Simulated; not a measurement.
# Ca, r2SCAN: a self-consistent calculation at fixed positions

Program: an electronic-structure code (development build), plane waves with its own PAW datasets. The cell matches entry 9011033 of the Crystallography Open Database, at 0.967 times its volume per atom.

## Input

Lengths are in Å, energies in eV and positions fractional. Keys for the starting density, mixing and convergence are left out.

```yaml
crystal:
  lattice:
    - [0.0, 2.76331702, 2.76331702]
    - [2.76331702, 0.0, 2.76331702]
    - [2.76331702, 2.76331702, 0.0]
  atoms:
    - { symbol: Ca, position: [0.0, 0.0, 0.0] }
kpoints:
  mp_grid: { grid: [6, 6, 6], shift: [0.0, 0.0, 0.0] }
magnetization:
  spin_polarized: false
scf:
  occupations: { method: fermi_dirac }
  lower_state_search: "off"
hamiltonian:
  pseudopotentials: { kind: paw }
  xc: r2scan
basis:
  ecutwfc: 500
```

## Result

- Free energy: -1821.6784 eV per cell, -1821.6784 eV per atom (its zero depends on the PAW datasets)
- Energy extrapolated to zero smearing: -1821.6535 eV per cell
- Valence electrons: 10
- k-points at the start of the run: 16
- Spin: not polarised

Electrons near each atom are the smooth valence density's integral over a sphere (radii in Å: Ca 1.40). The spheres may overlap, only waves up to 11 Å⁻¹ are summed, and the values aren't ionic charges.

| Atom | Electrons |
|---|---|
| Ca 1 | 8.31 |

Long-wave Fourier components of the smooth valence density, as its integral over the cell times exp(-iG·r), in electrons:

| h k l | d, Å | Re | Im |
|---|---|---|---|
| 0 0 1 | 3.191 | 5.75 | 0.00 |
| 0 1 0 | 3.191 | 5.75 | 0.00 |
| 1 0 0 | 3.191 | 5.75 | 0.00 |
| 1 1 1 | 3.191 | 5.75 | 0.00 |
| 0 1 1 | 2.763 | 5.22 | 0.00 |
| 1 0 1 | 2.763 | 5.22 | 0.00 |
| 1 1 0 | 2.763 | 5.22 | 0.00 |
| 0 1 -1 | 1.954 | 3.50 | 0.00 |
| 1 0 -1 | 1.954 | 3.50 | 0.00 |
| 1 1 2 | 1.954 | 3.50 | 0.00 |
| 1 2 1 | 1.954 | 3.50 | 0.00 |
| 1 -1 0 | 1.954 | 3.50 | 0.00 |
| 2 1 1 | 1.954 | 3.50 | 0.00 |
| 0 1 2 | 1.666 | 2.60 | 0.00 |

This state isn't known to be the ground state.
